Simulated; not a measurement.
# Pt6Cd3Sr6, PBE: a self-consistent calculation at fixed positions

Program: an electronic-structure code (development build), plane waves with its own PAW datasets. The cell is a slab in vacuum. It was generated, and needn't be a real material.

## Input

Lengths are in Å, energies in eV and positions fractional. Keys for the starting density, mixing and convergence are left out.

```yaml
crystal:
  lattice:
    - [4.725912, 0.0, 0.0]
    - [-2.259947, -5.586884, 0.0]
    - [0.0, 0.0, 26.784274]
  atoms:
    - { symbol: Pt, position: [0.669727, 0.518921, 0.110846] }
    - { symbol: Pt, position: [0.955939, 0.045639, 0.305927] }
    - { symbol: Pt, position: [0.351222, 0.676658, 0.475485] }
    - { symbol: Pt, position: [0.534327, 0.217728, 0.028142] }
    - { symbol: Pt, position: [0.752589, 0.821923, 0.204943] }
    - { symbol: Pt, position: [0.176064, 0.410173, 0.395788] }
    - { symbol: Cd, position: [0.130104, 0.603339, 0.153368] }
    - { symbol: Cd, position: [0.496609, 0.224635, 0.346375] }
    - { symbol: Cd, position: [0.762941, 0.812133, 0.540048] }
    - { symbol: Sr, position: [0.240118, 0.629201, 0.030858] }
    - { symbol: Sr, position: [0.518367, 0.218301, 0.212626] }
    - { symbol: Sr, position: [0.895163, 0.826516, 0.405495] }
    - { symbol: Sr, position: [0.995088, 0.051339, 0.098505] }
    - { symbol: Sr, position: [0.284162, 0.680464, 0.291994] }
    - { symbol: Sr, position: [0.563631, 0.246863, 0.477375] }
kpoints:
  mp_grid: { grid: [4, 3, 1], shift: [0.0, 0.5, 0.0] }
magnetization:
  spin_polarized: false
scf:
  occupations: { method: fermi_dirac }
  lower_state_search: "off"
hamiltonian:
  pseudopotentials: { kind: paw }
  xc: pbe
basis:
  ecutwfc: 420
```

## Result

- Free energy: -121173.1335 eV per cell, -8078.2089 eV per atom (its zero depends on the PAW datasets)
- Energy extrapolated to zero smearing: -121173.0217 eV per cell
- Valence electrons: 228
- k-points at the start of the run: 7
- Spin: not polarised

Electrons near each atom are the smooth valence density's integral over a sphere (radii in Å: Pt 1.40, Cd 1.40, Sr 1.40). The spheres may overlap, only waves up to 11 Å⁻¹ are summed, and the values aren't ionic charges.

| Atom | Electrons |
|---|---|
| Pt 1 | 17.07 |
| Pt 2 | 16.90 |
| Pt 3 | 17.00 |
| Pt 4 | 16.85 |
| Pt 5 | 16.84 |
| Pt 6 | 16.96 |
| Cd 7 | 19.00 |
| Cd 8 | 18.90 |
| Cd 9 | 18.75 |
| Sr 10 | 8.02 |
| Sr 11 | 8.04 |
| Sr 12 | 8.11 |
| Sr 13 | 8.09 |
| Sr 14 | 8.06 |
| Sr 15 | 8.01 |

Long-wave Fourier components of the smooth valence density, as its integral over the cell times exp(-iG·r), in electrons:

| h k l | d, Å | Re | Im |
|---|---|---|---|
| 0 0 1 | 26.784 | -21.4 | -124 |
| 0 0 2 | 13.392 | 23.9 | -9.21 |
| 0 0 3 | 8.928 | -15.0 | -36.2 |
| 0 0 4 | 6.696 | -2.76 | -16.8 |
| 0 1 0 | 5.587 | -11.1 | 13.0 |
| 0 1 1 | 5.469 | -14.6 | -8.30 |
| 0 1 -1 | 5.469 | -8.91 | -18.6 |
| 0 0 5 | 5.357 | -7.86 | 18.8 |
| 0 1 2 | 5.156 | 16.9 | 19.2 |
| 0 1 -2 | 5.156 | -49.4 | -8.43 |
| 0 1 3 | 4.736 | -0.40 | -21.8 |
| 0 1 -3 | 4.736 | 42.4 | -93.7 |
| 0 0 6 | 4.464 | 31.5 | -17.3 |
| 1 0 0 | 4.381 | -14.5 | 8.05 |

This state isn't known to be the ground state.
